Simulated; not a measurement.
# MgAlSe5, PBE: a self-consistent calculation at fixed positions

Program: an electronic-structure code (development build), plane waves with its own PAW datasets. The cell is a known structure type with other elements put in, then strained and with its atoms displaced. It was generated, and needn't be a real material.

## Input

Lengths are in Å, energies in eV and positions fractional. Keys for the starting density, mixing and convergence are left out.

```yaml
crystal:
  lattice:
    - [0.008299, 2.2e-05, 4.280375]
    - [4.463393, -3.753665, 2.148681]
    - [4.438775, 3.734295, -2.131657]
  atoms:
    - { symbol: Mg, position: [0.953836, 0.025807, 0.971065] }
    - { symbol: Al, position: [0.010161, 0.493372, 0.489134] }
    - { symbol: Se, position: [0.003889, 0.723108, 0.717494] }
    - { symbol: Se, position: [0.023443, 0.250998, 0.272168] }
    - { symbol: Se, position: [0.50997, 0.4856, 0.510653] }
    - { symbol: Se, position: [0.695417, 0.792318, 0.192118] }
    - { symbol: Se, position: [0.279768, 0.20315, 0.800404] }
kpoints:
  mp_grid: { grid: [5, 3, 3], shift: [0.0, 0.5, 0.0] }
magnetization:
  spin_polarized: false
scf:
  occupations: { method: fermi_dirac, width: 0.0209 }
  lower_state_search: "off"
hamiltonian:
  pseudopotentials: { kind: paw }
  xc: pbe
basis:
  ecutwfc: 420
```

## Result

- Free energy: -29802.4234 eV per cell, -4257.4891 eV per atom (its zero depends on the PAW datasets)
- Energy extrapolated to zero smearing: -29802.4193 eV per cell
- Valence electrons: 93
- k-points at the start of the run: 23
- Spin: not polarised

Electrons near each atom are the smooth valence density's integral over a sphere (radii in Å: Mg 1.40, Al 1.40, Se 1.40). The spheres may overlap, only waves up to 11 Å⁻¹ are summed, and the values aren't ionic charges.

| Atom | Electrons |
|---|---|
| Mg 1 | 9.36 |
| Al 2 | 4.45 |
| Se 3 | 15.15 |
| Se 4 | 15.18 |
| Se 5 | 15.29 |
| Se 6 | 15.05 |
| Se 7 | 15.16 |

Long-wave Fourier components of the smooth valence density, as its integral over the cell times exp(-iG·r), in electrons:

| h k l | d, Å | Re | Im |
|---|---|---|---|
| 0 1 0 | 5.743 | -2.01 | -2.88 |
| 0 0 1 | 5.718 | -2.80 | 2.43 |
| 0 1 1 | 4.451 | 23.8 | -1.28 |
| 1 1 0 | 3.863 | -9.49 | -0.92 |
| 1 0 -1 | 3.852 | -8.49 | 0.06 |
| 0 1 -1 | 3.744 | 24.9 | 0.63 |
| 1 0 0 | 3.716 | 14.2 | 0.29 |
| 1 1 -1 | 3.716 | 12.6 | -3.15 |
| 0 2 0 | 2.871 | -20.9 | -4.19 |
| 1 2 0 | 2.860 | -29.6 | -3.71 |
| 0 0 2 | 2.859 | -18.7 | -0.92 |
| 1 1 1 | 2.854 | -30.0 | 1.17 |
| 1 -1 -1 | 2.851 | -27.8 | 6.58 |
| 1 0 -2 | 2.845 | -31.5 | 1.43 |

This state isn't known to be the ground state.
